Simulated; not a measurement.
# Ag2H8Au2, PBE with spin-orbit coupling: a self-consistent calculation at fixed positions

Program: an electronic-structure code (development build), plane waves with its own PAW datasets. The cell is a known structure type with other elements put in, at an estimated volume. It was generated, and needn't be a real material.

## Input

Lengths are in Å, energies in eV and positions fractional. Keys for the starting density, mixing and convergence are left out.

```yaml
crystal:
  lattice:
    - [0.0, 5.303617, 0.0]
    - [5.303617, 0.0, 0.0]
    - [2.651809, 2.651809, -4.953149]
  atoms:
    - { symbol: Ag, position: [0.25, 0.25, 0.5] }
    - { symbol: Ag, position: [0.75, 0.75, 0.5] }
    - { symbol: H, position: [0.5478, 0.0478, 0.2392] }
    - { symbol: H, position: [0.0478, 0.213, 0.2392] }
    - { symbol: H, position: [0.213, 0.713, 0.2392] }
    - { symbol: H, position: [0.713, 0.5478, 0.2392] }
    - { symbol: H, position: [0.9522, 0.787, 0.7608] }
    - { symbol: H, position: [0.4522, 0.9522, 0.7608] }
    - { symbol: H, position: [0.287, 0.4522, 0.7608] }
    - { symbol: H, position: [0.787, 0.287, 0.7608] }
    - { symbol: Au, position: [0.5, 0.0, 0.0] }
    - { symbol: Au, position: [0.0, 0.5, 0.0] }
kpoints:
  mp_grid: { grid: [4, 4, 4], shift: [0.0, 0.0, 0.5] }
magnetization:
  noncollinear: true
  spin_orbit: true
scf:
  occupations: { method: fermi_dirac }
hamiltonian:
  pseudopotentials: { kind: paw_fr }
  xc: pbe
basis:
  ecutwfc: 420
```

## Result

- Free energy: -41681.7234 eV per cell, -3473.4770 eV per atom (its zero depends on the PAW datasets)
- Energy extrapolated to zero smearing: -41681.7189 eV per cell
- Valence electrons: 84
- k-points at the start of the run: 11
- Spin: spinor wavefunctions, with every site's spin moment under 0.01 μB

Electrons near each atom are the smooth valence density's integral over a sphere (radii in Å: Ag 1.40, H 0.66, Au 1.40). The spheres may overlap, only waves up to 11 Å⁻¹ are summed, and the values aren't ionic charges.

| Atom | Electrons |
|---|---|
| Ag 1 | 17.75 |
| Ag 2 | 17.75 |
| H 3 | 0.64 |
| H 4 | 0.64 |
| H 5 | 0.64 |
| H 6 | 0.64 |
| H 7 | 0.64 |
| H 8 | 0.64 |
| H 9 | 0.64 |
| H 10 | 0.64 |
| Au 11 | 18.00 |
| Au 12 | 18.00 |

Long-wave Fourier components of the smooth valence density, as its integral over the cell times exp(-iG·r), in electrons:

| h k l | d, Å | Re | Im |
|---|---|---|---|
| 0 0 1 | 4.953 | -0.27 | 0.00 |
| 1 1 1 | 3.750 | -0.20 | 0.00 |
| 1 -1 0 | 3.750 | -0.20 | 0.00 |
| 1 1 2 | 2.990 | -48.4 | 0.00 |
| 1 -1 1 | 2.990 | -48.4 | 0.00 |
| 1 -1 -1 | 2.990 | -48.4 | 0.00 |
| 1 1 0 | 2.990 | -48.4 | 0.00 |
| 0 2 1 | 2.652 | 41.3 | 0.00 |
| 2 0 1 | 2.652 | 41.3 | 0.00 |
| 0 0 2 | 2.477 | 36.3 | 0.00 |
| 0 2 0 | 2.338 | -2.92 | 0.00 |
| 0 2 2 | 2.338 | -2.92 | 0.00 |
| 2 0 0 | 2.338 | -2.92 | 0.00 |
| 2 0 2 | 2.338 | -2.92 | 0.00 |

This state isn't known to be the ground state.
